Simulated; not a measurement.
# FCo, PBEsol: a self-consistent calculation at fixed positions

Program: an electronic-structure code (development build), plane waves with its own PAW datasets. The cell is a known structure type with other elements put in, then strained and with its atoms displaced. It was generated, and needn't be a real material.

## Input

Lengths are in Å, energies in eV and positions fractional. Keys for the starting density, mixing and convergence are left out.

```yaml
crystal:
  lattice:
    - [2.767466, -0.007317, -0.010198]
    - [-0.007317, 2.742033, 0.002209]
    - [-0.010198, 0.002209, 2.686106]
  atoms:
    - { symbol: F, position: [0.926966, 0.949379, 0.981731] }
    - { symbol: Co, position: [0.518092, 0.519384, 0.540528] }
kpoints:
  mp_grid: { grid: [6, 7, 7], shift: [0.5, 0.5, 0.5] }
magnetization:
  spin_polarized: false
scf:
  occupations: { method: fermi_dirac, width: 0.0146 }
  lower_state_search: "off"
hamiltonian:
  pseudopotentials: { kind: paw }
  xc: pbesol
basis:
  ecutwfc: 420
```

## Result

- Free energy: -5890.2526 eV per cell, -2945.1263 eV per atom (its zero depends on the PAW datasets)
- Energy extrapolated to zero smearing: -5890.2492 eV per cell
- Valence electrons: 24
- k-points at the start of the run: 147
- Spin: not polarised

Electrons near each atom are the smooth valence density's integral over a sphere (radii in Å: F 0.96, Co 1.39). The spheres may overlap, only waves up to 11 Å⁻¹ are summed, and the values aren't ionic charges.

| Atom | Electrons |
|---|---|
| F 1 | 6.66 |
| Co 2 | 16.38 |

Long-wave Fourier components of the smooth valence density, as its integral over the cell times exp(-iG·r), in electrons:

| h k l | d, Å | Re | Im |
|---|---|---|---|
| 1 0 0 | 2.767 | -7.36 | 3.62 |
| 0 1 0 | 2.742 | -7.04 | 3.04 |
| 0 0 1 | 2.686 | -6.44 | 3.55 |
| 1 -1 0 | 1.953 | 13.2 | 0.61 |
| 1 1 0 | 1.943 | 11.9 | 0.45 |
| 1 0 -1 | 1.935 | 12.8 | 2.59 |
| 0 1 1 | 1.920 | 12.1 | -1.87 |
| 1 0 1 | 1.920 | 11.9 | -1.34 |
| 0 1 -1 | 1.917 | 12.9 | 1.98 |
| 1 -1 -1 | 1.584 | -4.52 | -1.92 |
| 1 1 -1 | 1.577 | -5.37 | 1.63 |
| 1 -1 1 | 1.575 | -4.61 | 2.59 |
| 1 1 1 | 1.571 | -4.90 | 5.81 |
| 2 0 0 | 1.384 | 7.64 | 0.35 |

This state isn't known to be the ground state.
